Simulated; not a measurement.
# OsBa2H, a composed functional: a self-consistent calculation at fixed positions

Program: an electronic-structure code (development build), plane waves with its own PAW datasets. The cell is a known structure type with other elements put in, at an estimated volume. It was generated, and needn't be a real material.

## Input

Lengths are in Å, energies in eV and positions fractional. Keys for the starting density, mixing and convergence are left out.

```yaml
crystal:
  lattice:
    - [4.10608525, 0.0, 0.0]
    - [-2.05304263, 3.55597623, 0.0]
    - [0.0, -2.37064782, 6.96688287]
  atoms:
    - { symbol: Os, position: [0.5, 0.0, 0.5] }
    - { symbol: Ba, position: [0.24004, 0.48008, 0.72012] }
    - { symbol: Ba, position: [0.75996, 0.51992, 0.27988] }
    - { symbol: H, position: [0.0, 0.0, 0.0] }
kpoints:
  mp_grid: { grid: [5, 5, 3], shift: [0.0, 0.5, 0.0] }
magnetization:
  spin_polarized: false
scf:
  occupations: { method: fermi_dirac }
  lower_state_search: "off"
hamiltonian:
  pseudopotentials: { kind: paw }
  xc: { exchange: slater, correlation: lyp }
basis:
  ecutwfc: 420
```

## Result

- Free energy: -22449.4472 eV per cell, -5612.3618 eV per atom (its zero depends on the PAW datasets)
- Energy extrapolated to zero smearing: -22449.3611 eV per cell
- Valence electrons: 37
- k-points at the start of the run: 24
- Spin: not polarised

Electrons near each atom are the smooth valence density's integral over a sphere (radii in Å: Os 1.40, Ba 1.40, H 0.66). The spheres may overlap, only waves up to 11 Å⁻¹ are summed, and the values aren't ionic charges.

| Atom | Electrons |
|---|---|
| Os 1 | 15.08 |
| Ba 2 | 7.58 |
| Ba 3 | 7.58 |
| H 4 | 0.53 |

Long-wave Fourier components of the smooth valence density, as its integral over the cell times exp(-iG·r), in electrons:

| h k l | d, Å | Re | Im |
|---|---|---|---|
| 0 0 1 | 6.967 | -16.5 | 0.00 |
| 0 1 -1 | 3.506 | -9.20 | 0.00 |
| 1 0 0 | 3.506 | -9.20 | 0.00 |
| 1 -1 0 | 3.506 | -9.20 | 0.00 |
| 0 0 2 | 3.483 | 3.21 | 0.00 |
| 0 1 0 | 3.366 | 2.78 | 0.00 |
| 1 0 -1 | 3.366 | 2.78 | 0.00 |
| 1 -1 1 | 3.366 | 2.78 | 0.00 |
| 0 1 -2 | 2.940 | 16.1 | 0.00 |
| 1 0 1 | 2.940 | 16.1 | 0.00 |
| 1 -1 -1 | 2.940 | 16.1 | 0.00 |
| 1 0 -2 | 2.708 | -5.86 | 0.00 |
| 1 -1 2 | 2.708 | -5.86 | 0.00 |
| 0 1 1 | 2.708 | -5.85 | 0.00 |

This state isn't known to be the ground state.
